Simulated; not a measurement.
# TlSe, Hartree-Fock: a self-consistent calculation at fixed positions

Program: an electronic-structure code (development build), plane waves with its own PAW datasets. The cell is a known structure type with other elements put in, at an estimated volume. It was generated, and needn't be a real material.

## Input

Lengths are in Å, energies in eV and positions fractional. Keys for the starting density, mixing and convergence are left out.

```yaml
crystal:
  lattice:
    - [0.0, 4.267034, 0.0]
    - [4.267034, 0.0, 0.0]
    - [2.133517, 2.133517, -3.459681]
  atoms:
    - { symbol: Tl, position: [0.0, 0.0, 0.0] }
    - { symbol: Se, position: [0.5, 0.5, 0.0] }
kpoints:
  mp_grid: { grid: [3, 3, 3], shift: [0, 0, 0] }
magnetization:
  spin_polarized: false
scf:
  occupations: { method: fermi_dirac }
hamiltonian:
  pseudopotentials: { kind: paw }
  xc: hf
basis:
  ecutwfc: 420
```

## Result

The hybrid ran on the mesh above. Its free energy and density were then corrected to a 5×5×5 mesh, by adding the change that a PBE run showed between the two meshes.

- Free energy: -16740.7337 eV per cell, -8370.3668 eV per atom (its zero depends on the PAW datasets)
- Valence electrons: 29
- k-points at the start of the run: 6
- Spin: not polarised

Electrons near each atom are the smooth valence density's integral over a sphere (radii in Å: Tl 1.40, Se 1.40). The spheres may overlap, only waves up to 11 Å⁻¹ are summed, and the values aren't ionic charges.

| Atom | Electrons |
|---|---|
| Tl 1 | 11.00 |
| Se 2 | 14.87 |

Long-wave Fourier components of the smooth valence density, as the integral over the cell of the density times exp(-iG·r), in electrons:

| h k l | d, Å | Re | Im |
|---|---|---|---|
| 0 1 0 | 3.632 | -3.99 | 0.00 |
| 0 1 1 | 3.632 | -3.99 | 0.00 |
| 1 0 0 | 3.632 | -3.99 | 0.00 |
| 1 0 1 | 3.632 | -3.99 | 0.00 |
| 0 0 1 | 3.460 | 19.7 | 0.00 |
| 1 1 1 | 3.017 | 17.9 | 0.00 |
| 1 -1 0 | 3.017 | 17.9 | 0.00 |
| 1 1 0 | 2.274 | 13.6 | 0.00 |
| 1 1 2 | 2.274 | 13.6 | 0.00 |
| 1 -1 1 | 2.274 | 13.6 | 0.00 |
| 1 -1 -1 | 2.274 | 13.6 | 0.00 |
| 0 2 1 | 2.134 | 12.6 | 0.00 |
| 2 0 1 | 2.134 | 12.6 | 0.00 |
| 0 1 2 | 2.029 | -3.68 | 0.00 |

A later search on this cell and these settings reached a state 60 meV per atom lower, so the state above isn't the ground state.
